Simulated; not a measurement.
# Ba6Te6, a composed functional: a self-consistent calculation at fixed positions

Program: an electronic-structure code (development build), plane waves with its own PAW datasets. The cell is a slab in vacuum. It was generated, and needn't be a real material.

## Input

Lengths are in Å, energies in eV and positions fractional. Keys for the starting density, mixing and convergence are left out.

```yaml
crystal:
  lattice:
    - [4.589011, 0.0, 0.0]
    - [-2.124705, 3.913713, 0.0]
    - [0.0, 0.0, 28.7468]
  atoms:
    - { symbol: Ba, position: [0.917974, 0.051586, 0.028492] }
    - { symbol: Ba, position: [0.587419, 0.437241, 0.156483] }
    - { symbol: Ba, position: [0.331298, 0.815794, 0.28047] }
    - { symbol: Ba, position: [0.976776, 0.239691, 0.399408] }
    - { symbol: Ba, position: [0.672162, 0.539894, 0.534537] }
    - { symbol: Ba, position: [0.465429, 0.922665, 0.649841] }
    - { symbol: Te, position: [0.303317, 0.763799, 0.091951] }
    - { symbol: Te, position: [0.911421, 0.124831, 0.225759] }
    - { symbol: Te, position: [0.650777, 0.504502, 0.344322] }
    - { symbol: Te, position: [0.362165, 0.915736, 0.4704] }
    - { symbol: Te, position: [0.074953, 0.214861, 0.586832] }
    - { symbol: Te, position: [0.712796, 0.609307, 0.71853] }
kpoints:
  mp_grid: { grid: [5, 5, 1], shift: [0.5, 0.5, 0.0] }
magnetization:
  spin_polarized: false
scf:
  occupations: { method: fermi_dirac }
  lower_state_search: "off"
hamiltonian:
  pseudopotentials: { kind: paw }
  xc: { exchange: r2scan, correlation: pbesol }
basis:
  ecutwfc: 500
```

## Result

- Free energy: -77888.2536 eV per cell, -6490.6878 eV per atom (its zero depends on the PAW datasets)
- Energy extrapolated to zero smearing: -77888.1326 eV per cell
- Valence electrons: 156
- k-points at the start of the run: 13
- Spin: not polarised

Electrons near each atom are the smooth valence density's integral over a sphere (radii in Å: Ba 1.40, Te 1.40). The spheres may overlap, only waves up to 11 Å⁻¹ are summed, and the values aren't ionic charges.

| Atom | Electrons |
|---|---|
| Ba 1 | 7.41 |
| Ba 2 | 7.48 |
| Ba 3 | 7.56 |
| Ba 4 | 7.53 |
| Ba 5 | 7.57 |
| Ba 6 | 7.50 |
| Te 7 | 14.40 |
| Te 8 | 14.45 |
| Te 9 | 14.50 |
| Te 10 | 14.35 |
| Te 11 | 14.50 |
| Te 12 | 14.10 |

Long-wave Fourier components of the smooth valence density, as its integral over the cell times exp(-iG·r), in electrons:

| h k l | d, Å | Re | Im |
|---|---|---|---|
| 0 0 1 | 28.747 | -35.7 | -32.0 |
| 0 0 2 | 14.373 | -2.33 | -31.1 |
| 0 0 3 | 9.582 | 9.92 | -9.13 |
| 0 0 4 | 7.187 | 2.57 | -6.34 |
| 0 0 5 | 5.749 | -9.49 | -1.34 |
| 0 0 6 | 4.791 | -12.3 | -13.4 |
| 0 0 7 | 4.107 | -2.81 | -7.24 |
| 1 0 0 | 4.033 | -5.54 | 6.69 |
| 1 0 1 | 3.994 | 1.48 | -2.27 |
| 1 0 -1 | 3.994 | 8.15 | -2.01 |
| 0 1 0 | 3.914 | 3.24 | 5.16 |
| 1 -1 0 | 3.883 | 3.44 | 5.79 |
| 1 0 2 | 3.883 | -8.11 | -29.2 |
| 1 0 -2 | 3.883 | 9.63 | -20.0 |

This state isn't known to be the ground state.
